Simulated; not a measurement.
# Te4Th2I4, a composed functional: a self-consistent calculation at fixed positions

Program: an electronic-structure code (development build), plane waves with its own PAW datasets. The cell is strained, with displaced atoms. It was generated, and needn't be a real material.

## Input

Lengths are in Å, energies in eV and positions fractional. Keys for the starting density, mixing and convergence are left out.

```yaml
crystal:
  lattice:
    - [7.611729, 0.00447, -0.01068]
    - [3.801671, -7.240535, -0.004921]
    - [2.802029, 0.00206, -7.20842]
  atoms:
    - { symbol: Te, position: [0.153598, 0.018687, 0.598514] }
    - { symbol: Te, position: [0.917191, 0.992643, 0.322667] }
    - { symbol: Th, position: [0.092233, 0.753151, 0.014876] }
    - { symbol: Th, position: [0.846537, 0.308648, 0.000358] }
    - { symbol: Te, position: [0.632105, 0.013616, 0.136647] }
    - { symbol: Te, position: [0.373989, 0.999173, 0.87448] }
    - { symbol: I, position: [0.404829, 0.609488, 0.299849] }
    - { symbol: I, position: [0.949336, 0.618495, 0.713485] }
    - { symbol: I, position: [0.566409, 0.42167, 0.755441] }
    - { symbol: I, position: [0.002617, 0.382014, 0.277171] }
kpoints:
  mp_grid: { grid: [2, 2, 2], shift: [0, 0, 0] }
magnetization:
  spin_polarized: false
scf:
  occupations: { method: methfessel_paxton, width: 0.0547 }
hamiltonian:
  pseudopotentials: { kind: paw }
  xc: { preset: r2scan0, exx: 0.121 }
basis:
  ecutwfc: 500
```

## Result

The hybrid ran on the mesh above. Its free energy and density were then corrected to a 3×3×3 mesh, by adding the change that an r2SCAN run showed between the two meshes.

- Free energy: -84586.9345 eV per cell, -8458.6935 eV per atom (its zero depends on the PAW datasets)
- Valence electrons: 156
- k-points at the start of the run: 8
- Spin: not polarised

Electrons near each atom are the smooth valence density's integral over a sphere (radii in Å: Te 1.40, Th 1.40, I 1.40). The spheres may overlap, only waves up to 11 Å⁻¹ are summed, and the values aren't ionic charges.

| Atom | Electrons |
|---|---|
| Te 1 | 13.98 |
| Te 2 | 14.17 |
| Th 3 | 8.40 |
| Th 4 | 8.35 |
| Te 5 | 14.09 |
| Te 6 | 13.99 |
| I 7 | 15.10 |
| I 8 | 15.11 |
| I 9 | 15.14 |
| I 10 | 15.15 |

Long-wave Fourier components of the smooth valence density, as its integral over the cell times exp(-iG·r), in electrons:

| h k l | d, Å | Re | Im |
|---|---|---|---|
| 0 1 0 | 7.243 | 6.05 | 0.97 |
| 0 0 1 | 7.205 | 9.92 | -5.45 |
| 1 0 0 | 6.371 | 16.3 | 0.29 |
| 1 1 0 | 6.366 | 15.0 | -7.76 |
| 1 0 1 | 5.806 | -6.55 | 0.61 |
| 1 1 1 | 5.802 | -0.46 | -1.59 |
| 0 1 -1 | 5.108 | 8.15 | 3.82 |
| 0 1 1 | 5.107 | 3.75 | -9.31 |
| 1 0 -1 | 4.147 | -21.3 | 16.3 |
| 1 1 -1 | 4.146 | -21.3 | 14.1 |
| 1 -1 0 | 3.993 | -11.1 | -7.44 |
| 1 2 0 | 3.989 | -24.0 | 2.47 |
| 1 -1 1 | 3.842 | 32.1 | 1.00 |
| 1 2 1 | 3.838 | 36.9 | 0.82 |

This state isn't known to be the ground state.
